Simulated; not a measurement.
# CoSe4SnCu2, PBE: a self-consistent calculation at fixed positions

Program: an electronic-structure code (development build), plane waves with its own PAW datasets. The cell is strained, with displaced atoms. It was generated, and needn't be a real material.

## Input

Lengths are in Å, energies in eV and positions fractional. Keys for the starting density, mixing and convergence are left out.

```yaml
crystal:
  lattice:
    - [-0.083496, 5.769386, -0.00337]
    - [5.440185, -0.083496, -0.071843]
    - [2.750058, 2.846309, -5.814689]
  atoms:
    - { symbol: Co, position: [0.044812, 0.030149, 0.948661] }
    - { symbol: Se, position: [0.343411, 0.336763, 0.746295] }
    - { symbol: Se, position: [0.626725, 0.143003, 0.220341] }
    - { symbol: Se, position: [0.89109, 0.89792, 0.744477] }
    - { symbol: Se, position: [0.146794, 0.674436, 0.235259] }
    - { symbol: Sn, position: [0.480568, 0.49357, 0.038221] }
    - { symbol: Cu, position: [0.656258, 0.232257, 0.535865] }
    - { symbol: Cu, position: [0.179421, 0.759423, 0.58121] }
kpoints:
  mp_grid: { grid: [4, 4, 3], shift: [0.0, 0.0, 0.0] }
magnetization:
  spin_polarized: true
  magnetic_field: -2.67
scf:
  occupations: { method: fermi_dirac, width: 0.0759 }
hamiltonian:
  pseudopotentials: { kind: paw }
  xc: pbe
basis:
  ecutwfc: 420
```

## Result

- Free energy: -46274.8379 eV per cell, -5784.3547 eV per atom (its zero depends on the PAW datasets)
- Energy extrapolated to zero smearing: -46274.7982 eV per cell
- Valence electrons: 133
- k-points at the start of the run: 26
- Spin: collinear
- Total spin moment of the cell: about -2.4 μB

Electrons near each atom are the smooth valence density's integral over a sphere (radii in Å: Co 1.39, Se 1.40, Sn 1.40, Cu 1.40). The spheres may overlap, only waves up to 11 Å⁻¹ are summed, and the values aren't ionic charges. The spin moments are the program's own, from other spheres that don't overlap.

| Atom | Electrons | Spin moment, μB |
|---|---|---|
| Co 1 | 17.12 | -1.53 |
| Se 2 | 15.79 | -0.04 |
| Se 3 | 15.22 | -0.04 |
| Se 4 | 15.60 | -0.03 |
| Se 5 | 15.09 | -0.06 |
| Sn 6 | 12.53 | 0.00 |
| Cu 7 | 18.64 | -0.06 |
| Cu 8 | 18.87 | -0.05 |

Long-wave Fourier components of the smooth valence density, as its integral over the cell times exp(-iG·r), in electrons:

| h k l | d, Å | Re | Im |
|---|---|---|---|
| 0 0 1 | 5.776 | -3.16 | 14.9 |
| 1 0 1 | 5.164 | 11.5 | 8.04 |
| 1 0 0 | 5.156 | 3.01 | -10.7 |
| 0 1 1 | 4.969 | 2.71 | 7.62 |
| 0 1 0 | 4.872 | 12.7 | -5.23 |
| 1 -1 0 | 4.016 | -4.44 | -19.3 |
| 1 1 1 | 3.899 | -5.83 | -14.7 |
| 1 -1 -1 | 3.325 | 39.2 | -26.1 |
| 1 -1 1 | 3.271 | 44.0 | 50.4 |
| 1 1 2 | 3.261 | 51.0 | -49.2 |
| 1 0 2 | 3.205 | -6.57 | 14.8 |
| 1 1 0 | 3.202 | 49.5 | 53.4 |
| 1 0 -1 | 3.200 | -0.84 | -14.9 |
| 0 1 2 | 3.181 | 6.12 | 1.58 |

This state isn't known to be the ground state.
